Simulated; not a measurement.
# Gd2Cs2Mo2S6, a composed functional: a self-consistent calculation at fixed positions

Program: an electronic-structure code (development build), plane waves with its own PAW datasets. The cell is a known structure type with other elements put in, then strained and with its atoms displaced. It was generated, and needn't be a real material.

## Input

Lengths are in Å, energies in eV and positions fractional. Keys for the starting density, mixing and convergence are left out.

```yaml
crystal:
  lattice:
    - [4.101099, -0.014184, -0.028688]
    - [2.076794, -7.649482, 0.005175]
    - [0.074796, 0.027505, -10.646126]
  atoms:
    - { symbol: Gd, position: [0.935002, 0.026545, 0.006049] }
    - { symbol: Gd, position: [0.05258, 0.994282, 0.500759] }
    - { symbol: Cs, position: [0.771717, 0.50843, 0.725192] }
    - { symbol: Cs, position: [0.262072, 0.470582, 0.238216] }
    - { symbol: Mo, position: [0.373205, 0.077022, 0.767397] }
    - { symbol: Mo, position: [0.570907, 0.921169, 0.261789] }
    - { symbol: S, position: [0.394088, 0.217578, 0.941069] }
    - { symbol: S, position: [0.674628, 0.797537, 0.435983] }
    - { symbol: S, position: [0.555415, 0.761166, 0.060227] }
    - { symbol: S, position: [0.436859, 0.230493, 0.540968] }
    - { symbol: S, position: [0.066505, 0.853646, 0.753507] }
    - { symbol: S, position: [0.910691, 0.16435, 0.242223] }
kpoints:
  mp_grid: { grid: [5, 3, 2], shift: [0.5, 0.5, 0.5] }
magnetization:
  spin_polarized: false
scf:
  occupations: { method: gaussian, width: 0.0176 }
  lower_state_search: standard
hamiltonian:
  pseudopotentials: { kind: paw }
  xc: { exchange: r2scan, correlation: pbe }
basis:
  ecutwfc: 500
```

## Result

- Free energy: -45426.8999 eV per cell, -3785.5750 eV per atom (its zero depends on the PAW datasets)
- Energy extrapolated to zero smearing: -45426.8980 eV per cell
- Valence electrons: 118
- k-points at the start of the run: 15
- Spin: not polarised

Electrons near each atom are the smooth valence density's integral over a sphere (radii in Å: Gd 1.40, Cs 1.40, Mo 1.40, S 1.32). The spheres may overlap, only waves up to 11 Å⁻¹ are summed, and the values aren't ionic charges.

| Atom | Electrons |
|---|---|
| Gd 1 | 15.94 |
| Gd 2 | 15.91 |
| Cs 3 | 6.71 |
| Cs 4 | 6.73 |
| Mo 5 | 12.57 |
| Mo 6 | 12.63 |
| S 7 | 5.70 |
| S 8 | 5.76 |
| S 9 | 5.31 |
| S 10 | 5.34 |
| S 11 | 5.35 |
| S 12 | 5.34 |

Long-wave Fourier components of the smooth valence density, as its integral over the cell times exp(-iG·r), in electrons:

| h k l | d, Å | Re | Im |
|---|---|---|---|
| 0 0 1 | 10.645 | 0.05 | -1.52 |
| 0 1 0 | 7.642 | 49.4 | -3.42 |
| 0 1 -1 | 6.223 | -7.72 | -3.53 |
| 0 1 1 | 6.193 | 8.15 | -3.92 |
| 0 0 2 | 5.323 | 0.28 | 0.80 |
| 0 1 -2 | 4.378 | 16.0 | -7.33 |
| 0 1 2 | 4.357 | 16.6 | 3.62 |
| 1 1 0 | 3.968 | 0.98 | -2.27 |
| 1 0 0 | 3.954 | 3.49 | -0.52 |
| 0 2 0 | 3.821 | 26.8 | -1.41 |
| 1 1 1 | 3.733 | 5.74 | 3.91 |
| 1 0 1 | 3.724 | 7.17 | 7.11 |
| 1 1 -1 | 3.703 | -3.16 | 3.69 |
| 1 0 -1 | 3.688 | -9.88 | 1.87 |

This state isn't known to be the ground state.
